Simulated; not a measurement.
# Zr6Au3Be2Li2Pb2, PBE: a self-consistent calculation at fixed positions

Program: an electronic-structure code (development build), plane waves with its own PAW datasets. The cell is a stack of two films. It was generated, and needn't be a real material.

## Input

Lengths are in Å, energies in eV and positions fractional. Keys for the starting density, mixing and convergence are left out.

```yaml
crystal:
  lattice:
    - [6.51512, -0.014289, 0.064673]
    - [0.444055, -3.835317, 0.07329]
    - [0.138098, -0.264756, 13.737842]
  atoms:
    - { symbol: Zr, position: [0.64204, 0.852914, 0.021098] }
    - { symbol: Zr, position: [0.754966, 0.81622, 0.221663] }
    - { symbol: Zr, position: [0.905693, 0.712123, 0.43282] }
    - { symbol: Zr, position: [0.060353, 0.145682, 0.108895] }
    - { symbol: Zr, position: [0.186492, 0.086519, 0.294313] }
    - { symbol: Zr, position: [0.341384, 0.997376, 0.496842] }
    - { symbol: Au, position: [0.407687, 0.480344, 0.141304] }
    - { symbol: Au, position: [0.577999, 0.388654, 0.338683] }
    - { symbol: Au, position: [0.684445, 0.366407, 0.540759] }
    - { symbol: Be, position: [0.357462, 0.456931, 0.696452] }
    - { symbol: Be, position: [0.389888, 0.883665, 0.884049] }
    - { symbol: Li, position: [0.038211, 0.485714, 0.880189] }
    - { symbol: Li, position: [0.681434, 0.939856, 0.70258] }
    - { symbol: Pb, position: [0.547958, 0.395406, 0.859221] }
    - { symbol: Pb, position: [0.123261, 0.867074, 0.683696] }
kpoints:
  mp_grid: { grid: [3, 5, 2], shift: [0.0, 0.5, 0.0] }
magnetization:
  spin_polarized: false
scf:
  occupations: { method: fermi_dirac }
  lower_state_search: "off"
hamiltonian:
  pseudopotentials: { kind: paw }
  xc: pbe
basis:
  ecutwfc: 420
```

## Result

- Free energy: -88953.9913 eV per cell, -5930.2661 eV per atom (its zero depends on the PAW datasets)
- Energy extrapolated to zero smearing: -88953.7705 eV per cell
- Valence electrons: 167
- k-points at the start of the run: 16
- Spin: not polarised

Electrons near each atom are the smooth valence density's integral over a sphere (radii in Å: Zr 1.40, Au 1.40, Be 1.31, Li 1.40, Pb 1.40). The spheres may overlap, only waves up to 11 Å⁻¹ are summed, and the values aren't ionic charges.

| Atom | Electrons |
|---|---|
| Zr 1 | 10.02 |
| Zr 2 | 10.12 |
| Zr 3 | 9.99 |
| Zr 4 | 10.01 |
| Zr 5 | 10.05 |
| Zr 6 | 9.85 |
| Au 7 | 17.92 |
| Au 8 | 17.95 |
| Au 9 | 17.93 |
| Be 10 | 1.97 |
| Be 11 | 2.19 |
| Li 12 | 2.42 |
| Li 13 | 2.62 |
| Pb 14 | 12.43 |
| Pb 15 | 12.23 |

Long-wave Fourier components of the smooth valence density, as its integral over the cell times exp(-iG·r), in electrons:

| h k l | d, Å | Re | Im |
|---|---|---|---|
| 0 0 1 | 13.729 | -13.7 | -31.0 |
| 0 0 2 | 6.864 | 0.84 | -8.03 |
| 1 0 0 | 6.470 | -29.4 | 11.1 |
| 1 0 1 | 5.888 | -3.50 | -0.96 |
| 1 0 -1 | 5.818 | -7.74 | -15.9 |
| 1 0 2 | 4.745 | -17.2 | 5.14 |
| 1 0 -2 | 4.672 | 6.64 | 23.8 |
| 0 0 3 | 4.576 | -13.1 | -2.13 |
| 0 1 0 | 3.832 | -11.0 | -8.46 |
| 1 0 3 | 3.764 | -1.01 | -9.64 |
| 0 1 1 | 3.727 | -7.51 | 9.80 |
| 1 0 -3 | 3.709 | 22.3 | 9.09 |
| 0 1 -1 | 3.656 | 4.22 | -1.05 |
| 1 1 0 | 3.480 | 28.1 | 0.37 |

This state isn't known to be the ground state.
